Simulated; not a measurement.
# Na4Ag2Sb2, a composed functional: a self-consistent calculation at fixed positions

Program: an electronic-structure code (development build), plane waves with its own PAW datasets. The cell is a slab in vacuum. It was generated, and needn't be a real material.

## Input

Lengths are in Å, energies in eV and positions fractional. Keys for the starting density, mixing and convergence are left out.

```yaml
crystal:
  lattice:
    - [5.74656, 0.0, 0.0]
    - [0.026097, -6.156297, 0.0]
    - [0.0, 0.0, 22.2709689]
  atoms:
    - { symbol: Na, position: [0.778257, 0.003034, 0.44144152] }
    - { symbol: Na, position: [0.267891, 0.199039, 0.61833722] }
    - { symbol: Na, position: [0.272423, 0.792837, 0.51392168] }
    - { symbol: Na, position: [0.814151, 0.376905, 0.52510507] }
    - { symbol: Ag, position: [0.020038, 0.481231, 0.39819265] }
    - { symbol: Ag, position: [0.557926, 0.506314, 0.38166279] }
    - { symbol: Sb, position: [0.785446, 0.938613, 0.60210346] }
    - { symbol: Sb, position: [0.297733, 0.287521, 0.44666539] }
kpoints:
  mp_grid: { grid: [3, 3, 1], shift: [0.0, 0.0, 0.0] }
magnetization:
  spin_polarized: false
scf:
  occupations: { method: fermi_dirac }
  lower_state_search: "off"
hamiltonian:
  pseudopotentials: { kind: paw }
  xc: { exchange: { slater: 0.69, b88: 0.31 }, correlation: pbe }
efield:
  axis: 3
  dipole_correction: true
basis:
  ecutwfc: 420
```

## Result

- Free energy: -33490.7760 eV per cell, -4186.3470 eV per atom (its zero depends on the PAW datasets)
- Energy extrapolated to zero smearing: -33490.6928 eV per cell
- Valence electrons: 104
- k-points at the start of the run: 5
- Spin: not polarised

Electrons near each atom are the smooth valence density's integral over a sphere (radii in Å: Na 1.40, Ag 1.40, Sb 1.40). The spheres may overlap, only waves up to 11 Å⁻¹ are summed, and the values aren't ionic charges.

| Atom | Electrons |
|---|---|
| Na 1 | 8.20 |
| Na 2 | 8.16 |
| Na 3 | 8.18 |
| Na 4 | 8.24 |
| Ag 5 | 18.25 |
| Ag 6 | 18.06 |
| Sb 7 | 12.97 |
| Sb 8 | 13.39 |

Long-wave Fourier components of the smooth valence density, as its integral over the cell times exp(-iG·r), in electrons:

| h k l | d, Å | Re | Im |
|---|---|---|---|
| 0 0 1 | 22.271 | -87.5 | -15.0 |
| 0 0 2 | 11.136 | 46.2 | 24.0 |
| 0 0 3 | 7.424 | 0.02 | -24.0 |
| 0 1 0 | 6.156 | -17.8 | -14.8 |
| 0 1 1 | 5.934 | 10.7 | 40.4 |
| 0 1 -1 | 5.934 | 15.9 | -15.2 |
| 1 0 0 | 5.747 | 2.62 | 3.69 |
| 0 0 4 | 5.568 | -31.2 | 16.5 |
| 1 0 1 | 5.564 | -4.28 | 0.72 |
| 1 0 -1 | 5.564 | -2.06 | -5.04 |
| 0 1 2 | 5.388 | 3.28 | -48.2 |
| 0 1 -2 | 5.388 | -8.03 | 33.8 |
| 1 0 2 | 5.107 | 7.19 | -5.16 |
| 1 0 -2 | 5.107 | 0.93 | 1.91 |

This state isn't known to be the ground state.
